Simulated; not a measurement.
# Se4Ga2H, PBE: a self-consistent calculation at fixed positions

Program: an electronic-structure code (development build), plane waves with its own PAW datasets. The cell is a known structure type with other elements put in, then strained and with its atoms displaced. It was generated, and needn't be a real material.

## Input

Lengths are in Å, energies in eV and positions fractional. Keys for the starting density, mixing and convergence are left out.

```yaml
crystal:
  lattice:
    - [-0.001132, 5.519692, 0.0089]
    - [5.528998, -0.001132, 0.003263]
    - [2.760884, 2.750966, -5.186332]
  atoms:
    - { symbol: Se, position: [0.39176, 0.369262, 0.740931] }
    - { symbol: Se, position: [0.613553, 0.1223, 0.262885] }
    - { symbol: Se, position: [0.864088, 0.867545, 0.748808] }
    - { symbol: Se, position: [0.117921, 0.619054, 0.266888] }
    - { symbol: Ga, position: [0.744043, 0.245929, 0.512947] }
    - { symbol: Ga, position: [0.49849, 0.505335, 0.998809] }
    - { symbol: H, position: [0.998631, 0.005491, 0.990771] }
kpoints:
  mp_grid: { grid: [4, 4, 4], shift: [0.0, 0.0, 0.0] }
magnetization:
  spin_polarized: false
scf:
  occupations: { method: fermi_dirac }
  lower_state_search: "off"
hamiltonian:
  pseudopotentials: { kind: paw }
  xc: pbe
basis:
  ecutwfc: 420
```

## Result

- Free energy: -29458.4902 eV per cell, -4208.3557 eV per atom (its zero depends on the PAW datasets)
- Energy extrapolated to zero smearing: -29458.4113 eV per cell
- Valence electrons: 91
- k-points at the start of the run: 36
- Spin: not polarised

Electrons near each atom are the smooth valence density's integral over a sphere (radii in Å: Se 1.40, Ga 1.40, H 0.66). The spheres may overlap, only waves up to 11 Å⁻¹ are summed, and the values aren't ionic charges.

| Atom | Electrons |
|---|---|
| Se 1 | 15.13 |
| Se 2 | 15.02 |
| Se 3 | 15.11 |
| Se 4 | 15.01 |
| Ga 5 | 12.60 |
| Ga 6 | 12.39 |
| H 7 | 0.41 |

Long-wave Fourier components of the smooth valence density, as its integral over the cell times exp(-iG·r), in electrons:

| h k l | d, Å | Re | Im |
|---|---|---|---|
| 0 0 1 | 5.192 | -2.66 | 1.12 |
| 0 1 0 | 4.883 | -10.2 | -10.7 |
| 1 0 0 | 4.880 | -12.5 | 12.3 |
| 0 1 1 | 4.878 | -9.17 | 11.6 |
| 1 0 1 | 4.867 | -12.3 | -11.7 |
| 1 -1 0 | 3.907 | 0.51 | -1.92 |
| 1 1 1 | 3.905 | 0.71 | -1.55 |
| 1 1 0 | 3.126 | 16.7 | 44.8 |
| 1 -1 -1 | 3.124 | 19.8 | -43.1 |
| 1 -1 1 | 3.120 | 21.0 | 44.4 |
| 1 1 2 | 3.116 | 18.7 | -45.3 |
| 1 0 -1 | 2.937 | -5.49 | -7.22 |
| 0 1 -1 | 2.936 | -8.44 | 9.27 |
| 0 1 2 | 2.932 | -10.6 | -8.13 |

This state isn't known to be the ground state.
